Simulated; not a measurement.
# Bi2S4Al2, r2SCAN: a self-consistent calculation at fixed positions

Program: an electronic-structure code (development build), plane waves with its own PAW datasets. The cell is a known structure type with other elements put in, at an estimated volume. It was generated, and needn't be a real material.

## Input

Lengths are in Å, energies in eV and positions fractional. Keys for the starting density, mixing and convergence are left out.

```yaml
crystal:
  lattice:
    - [0.0, 0.0, 6.071189]
    - [3.902359, -3.902359, 3.035595]
    - [3.902359, 3.902359, -3.035595]
  atoms:
    - { symbol: Bi, position: [0.25, 0.0, 0.0] }
    - { symbol: Bi, position: [0.75, 0.0, 0.0] }
    - { symbol: S, position: [0.6667, 0.5, 0.8334] }
    - { symbol: S, position: [0.1667, 0.1666, 0.5] }
    - { symbol: S, position: [0.3333, 0.5, 0.1666] }
    - { symbol: S, position: [0.8333, 0.8334, 0.5] }
    - { symbol: Al, position: [0.75, 0.5, 0.5] }
    - { symbol: Al, position: [0.25, 0.5, 0.5] }
kpoints:
  mp_grid: { grid: [4, 3, 3], shift: [0.5, 0.5, 0.5] }
magnetization:
  spin_polarized: false
scf:
  occupations: { method: fermi_dirac, width: 0.0147 }
  lower_state_search: "off"
hamiltonian:
  pseudopotentials: { kind: paw }
  xc: r2scan
total_charge: 1
basis:
  ecutwfc: 500
```

## Result

- Free energy: -29538.2061 eV per cell, -3692.2758 eV per atom (its zero depends on the PAW datasets)
- Energy extrapolated to zero smearing: -29538.2037 eV per cell
- Valence electrons: 59
- k-points at the start of the run: 12
- Spin: not polarised

Electrons near each atom are the smooth valence density's integral over a sphere (radii in Å: Bi 1.40, S 1.32, Al 1.40). The spheres may overlap, only waves up to 11 Å⁻¹ are summed, and the values aren't ionic charges.

| Atom | Electrons |
|---|---|
| Bi 1 | 12.58 |
| Bi 2 | 12.58 |
| S 3 | 5.27 |
| S 4 | 5.27 |
| S 5 | 5.27 |
| S 6 | 5.27 |
| Al 7 | 2.06 |
| Al 8 | 2.06 |

Long-wave Fourier components of the smooth valence density, as its integral over the cell times exp(-iG·r), in electrons:

| h k l | d, Å | Re | Im |
|---|---|---|---|
| 0 0 1 | 5.519 | 15.8 | 0.00 |
| 0 1 0 | 5.519 | 15.8 | 0.00 |
| 0 1 1 | 3.902 | 14.4 | 0.00 |
| 0 1 -1 | 3.902 | 14.4 | 0.00 |
| 2 1 -1 | 3.036 | -5.46 | 0.00 |
| 1 0 1 | 3.026 | -8.06 | 0.00 |
| 1 0 -2 | 3.026 | 8.06 | 0.00 |
| 1 1 1 | 3.026 | 8.06 | 0.00 |
| 1 1 -2 | 3.026 | -8.07 | 0.00 |
| 1 2 0 | 3.026 | -8.06 | 0.00 |
| 1 2 -1 | 3.026 | 8.07 | 0.00 |
| 1 -1 0 | 3.026 | 8.06 | 0.00 |
| 1 -1 -1 | 3.026 | -8.06 | 0.00 |
| 0 0 2 | 2.759 | 17.1 | 0.00 |

This state isn't known to be the ground state.
